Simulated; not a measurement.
# YNi2Co2, PBE with spin-orbit coupling: a self-consistent calculation at fixed positions

Program: an electronic-structure code (development build), plane waves with its own PAW datasets. The cell is a known structure type with other elements put in, at an estimated volume. It was generated, and needn't be a real material.

## Input

Lengths are in Å, energies in eV and positions fractional. Keys for the starting density, mixing and convergence are left out.

```yaml
crystal:
  lattice:
    - [0.0, 3.86891768, 0.0]
    - [3.86891768, 0.0, 0.0]
    - [1.93445884, 1.93445884, -4.50396903]
  atoms:
    - { symbol: "Y", position: [0.0, 0.0, 0.0] }
    - { symbol: Ni, position: [0.75, 0.25, 0.5], spin: 2, spin_axis: [0.36709, 0.36709, -0.85469] }
    - { symbol: Ni, position: [0.25, 0.75, 0.5], spin: 2, spin_axis: [0.36709, 0.36709, -0.85469] }
    - { symbol: Co, position: [0.371, 0.371, 0.258], spin: 3, spin_axis: [0.36709, 0.36709, -0.85469] }
    - { symbol: Co, position: [0.629, 0.629, 0.742], spin: 3, spin_axis: [0.36709, 0.36709, -0.85469] }
kpoints:
  mp_grid: { grid: [5, 5, 4], shift: [0.0, 0.0, 0.0] }
magnetization:
  noncollinear: true
  spin_orbit: true
scf:
  occupations: { method: cold, width: 0.2042 }
hamiltonian:
  pseudopotentials: { kind: paw_fr }
  xc: pbe
basis:
  ecutwfc: 420
```

## Result

- Free energy: -25782.0102 eV per cell, -5156.4020 eV per atom (its zero depends on the PAW datasets)
- Energy extrapolated to zero smearing: -25782.0102 eV per cell
- Valence electrons: 81
- k-points at the start of the run: 33
- Spin: spinor wavefunctions
- Total spin moment of the cell: about (-2.3, -2.3, -0.1) μB

Electrons near each atom are the smooth valence density's integral over a sphere (radii in Å: Y 1.40, Ni 1.38, Co 1.39). The spheres may overlap, only waves up to 11 Å⁻¹ are summed, and the values aren't ionic charges. The spin moments are the program's own, under a smooth weight round each atom that overlaps its neighbours', so an atom can show some of a neighbour's spin and they needn't add up to the total.

| Atom | Electrons | Spin moment (x, y, z), μB |
|---|---|---|
| Y 1 | 8.93 | 0.07, 0.07, 0.00 |
| Ni 2 | 18.17 | -0.37, -0.37, -0.02 |
| Ni 3 | 18.17 | -0.37, -0.37, -0.02 |
| Co 4 | 17.15 | -0.92, -0.92, -0.05 |
| Co 5 | 17.15 | -0.92, -0.92, -0.05 |

Long-wave Fourier components of the smooth valence density, as its integral over the cell times exp(-iG·r), in electrons:

| h k l | d, Å | Re | Im |
|---|---|---|---|
| 0 0 1 | 4.504 | -25.3 | 0.00 |
| 0 1 0 | 3.555 | -12.5 | 0.00 |
| 0 1 1 | 3.555 | -12.5 | 0.00 |
| 1 0 0 | 3.555 | -12.5 | 0.00 |
| 1 0 1 | 3.555 | -12.5 | 0.00 |
| 1 1 1 | 2.736 | 2.68 | 0.00 |
| 1 -1 0 | 2.736 | 2.68 | 0.00 |
| 0 1 2 | 2.372 | 20.4 | 0.00 |
| 0 1 -1 | 2.372 | 20.4 | 0.00 |
| 1 0 2 | 2.372 | 20.4 | 0.00 |
| 1 0 -1 | 2.372 | 20.4 | 0.00 |
| 1 1 0 | 2.338 | 26.2 | 0.00 |
| 1 1 2 | 2.338 | 26.2 | 0.00 |
| 1 -1 1 | 2.338 | 26.2 | 0.00 |

This state isn't known to be the ground state.
